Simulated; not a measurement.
# Y2Si4C4, r2SCAN: a self-consistent calculation at fixed positions

Program: an electronic-structure code (development build), plane waves with its own PAW datasets. The cell is a known structure type with other elements put in, at an estimated volume. It was generated, and needn't be a real material.

## Input

Lengths are in Å, energies in eV and positions fractional. Keys for the starting density, mixing and convergence are left out.

```yaml
crystal:
  lattice:
    - [5.816838, 0.0, 0.0]
    - [0.0, 5.816838, 0.0]
    - [0.0, 0.0, 3.872159]
  atoms:
    - { symbol: "Y", position: [0.0, 0.0, 0.0] }
    - { symbol: "Y", position: [0.5, 0.5, 0.0] }
    - { symbol: Si, position: [0.3633, 0.8633, 0.5] }
    - { symbol: Si, position: [0.1367, 0.3633, 0.5] }
    - { symbol: Si, position: [0.6367, 0.1367, 0.5] }
    - { symbol: Si, position: [0.8633, 0.6367, 0.5] }
    - { symbol: C, position: [0.1636, 0.6636, 0.5] }
    - { symbol: C, position: [0.3364, 0.1636, 0.5] }
    - { symbol: C, position: [0.8364, 0.3364, 0.5] }
    - { symbol: C, position: [0.6636, 0.8364, 0.5] }
kpoints:
  mp_grid: { grid: [3, 3, 5], shift: [0.5, 0.5, 0.5] }
magnetization:
  spin_polarized: false
scf:
  occupations: { method: fermi_dirac, width: 0.0728 }
  lower_state_search: "off"
hamiltonian:
  pseudopotentials: { kind: paw }
  xc: r2scan
basis:
  ecutwfc: 500
```

## Result

- Free energy: -11277.4687 eV per cell, -1127.7469 eV per atom (its zero depends on the PAW datasets)
- Energy extrapolated to zero smearing: -11277.4464 eV per cell
- Valence electrons: 54
- k-points at the start of the run: 9
- Spin: not polarised

Electrons near each atom are the smooth valence density's integral over a sphere (radii in Å: Y 1.40, Si 1.40, C 1.06). The spheres may overlap, only waves up to 11 Å⁻¹ are summed, and the values aren't ionic charges.

| Atom | Electrons |
|---|---|
| Y 1 | 8.98 |
| Y 2 | 8.98 |
| Si 3 | 5.34 |
| Si 4 | 5.34 |
| Si 5 | 5.34 |
| Si 6 | 5.34 |
| C 7 | 4.45 |
| C 8 | 4.45 |
| C 9 | 4.45 |
| C 10 | 4.45 |

Long-wave Fourier components of the smooth valence density, as its integral over the cell times exp(-iG·r), in electrons:

| h k l | d, Å | Re | Im |
|---|---|---|---|
| 1 1 0 | 4.113 | 7.21 | 0.00 |
| 1 -1 0 | 4.113 | 7.21 | 0.00 |
| 0 0 1 | 3.872 | -5.53 | 0.00 |
| 0 2 0 | 2.908 | 4.89 | 0.00 |
| 2 0 0 | 2.908 | 4.89 | 0.00 |
| 1 1 1 | 2.819 | 13.7 | 0.00 |
| 1 1 -1 | 2.819 | 13.7 | 0.00 |
| 1 -1 1 | 2.819 | 13.7 | 0.00 |
| 1 -1 -1 | 2.819 | 13.7 | 0.00 |
| 1 2 0 | 2.601 | -4.37 | 0.00 |
| 1 -2 0 | 2.601 | 4.37 | 0.00 |
| 2 1 0 | 2.601 | 4.37 | 0.00 |
| 2 -1 0 | 2.601 | -4.37 | 0.00 |
| 0 2 1 | 2.325 | 11.0 | 0.00 |

This state isn't known to be the ground state.
